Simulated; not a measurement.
# Ta2V4, HSE06: a self-consistent calculation at fixed positions

Program: an electronic-structure code (development build), plane waves with its own PAW datasets. The cell is strained, with displaced atoms. It was generated, and needn't be a real material.

## Input

Lengths are in Å, energies in eV and positions fractional. Keys for the starting density, mixing and convergence are left out.

```yaml
crystal:
  lattice:
    - [-0.034549, 3.541333, 3.511114]
    - [3.510487, -0.056811, 3.533375]
    - [3.531781, 3.584888, -0.078105]
  atoms:
    - { symbol: Ta, position: [0.986448, 0.015442, 0.002297] }
    - { symbol: Ta, position: [0.248018, 0.228757, 0.25824] }
    - { symbol: V, position: [0.624973, 0.618261, 0.64107] }
    - { symbol: V, position: [0.148515, 0.631722, 0.631166] }
    - { symbol: V, position: [0.628363, 0.640232, 0.129256] }
    - { symbol: V, position: [0.637852, 0.091986, 0.645037] }
kpoints:
  mp_grid: { grid: [3, 3, 3], shift: [0, 0, 0] }
magnetization:
  spin_polarized: false
scf:
  occupations: { method: fermi_dirac, width: 0.0441 }
hamiltonian:
  pseudopotentials: { kind: paw }
  xc: hse06
basis:
  ecutwfc: 420
```

## Result

The hybrid ran on the mesh above. Its free energy and density were then corrected to a 5×4×4 mesh, by adding the change that a PBE run showed between the two meshes.

- Free energy: -31509.4945 eV per cell, -5251.5824 eV per atom (its zero depends on the PAW datasets)
- Valence electrons: 78
- k-points at the start of the run: 14
- Spin: not polarised

Electrons near each atom are the smooth valence density's integral over a sphere (radii in Å: Ta 1.40, V 1.40). The spheres may overlap, only waves up to 11 Å⁻¹ are summed, and the values aren't ionic charges.

| Atom | Electrons |
|---|---|
| Ta 1 | 11.11 |
| Ta 2 | 11.11 |
| V 3 | 12.67 |
| V 4 | 12.65 |
| V 5 | 12.63 |
| V 6 | 12.66 |

Long-wave Fourier components of the smooth valence density, as its integral over the cell times exp(-iG·r), in electrons:

| h k l | d, Å | Re | Im |
|---|---|---|---|
| 0 0 1 | 4.169 | -4.07 | 6.95 |
| 0 1 0 | 4.136 | -2.21 | 6.93 |
| 1 0 0 | 4.103 | -5.73 | 5.92 |
| 1 1 1 | 4.050 | -8.22 | -3.22 |
| 1 0 1 | 3.590 | -0.72 | 0.94 |
| 1 1 0 | 3.560 | -0.03 | -1.43 |
| 0 1 1 | 3.538 | -0.95 | -1.58 |
| 0 1 -1 | 2.564 | 10.7 | -0.34 |
| 1 0 -1 | 2.530 | 10.2 | 2.64 |
| 1 -1 0 | 2.525 | 10.4 | 3.35 |
| 1 1 2 | 2.515 | 10.1 | -0.45 |
| 2 1 1 | 2.493 | 10.3 | 2.11 |
| 1 2 1 | 2.490 | 9.50 | -4.44 |
| 1 0 2 | 2.178 | 14.5 | 11.0 |

This state isn't known to be the ground state.
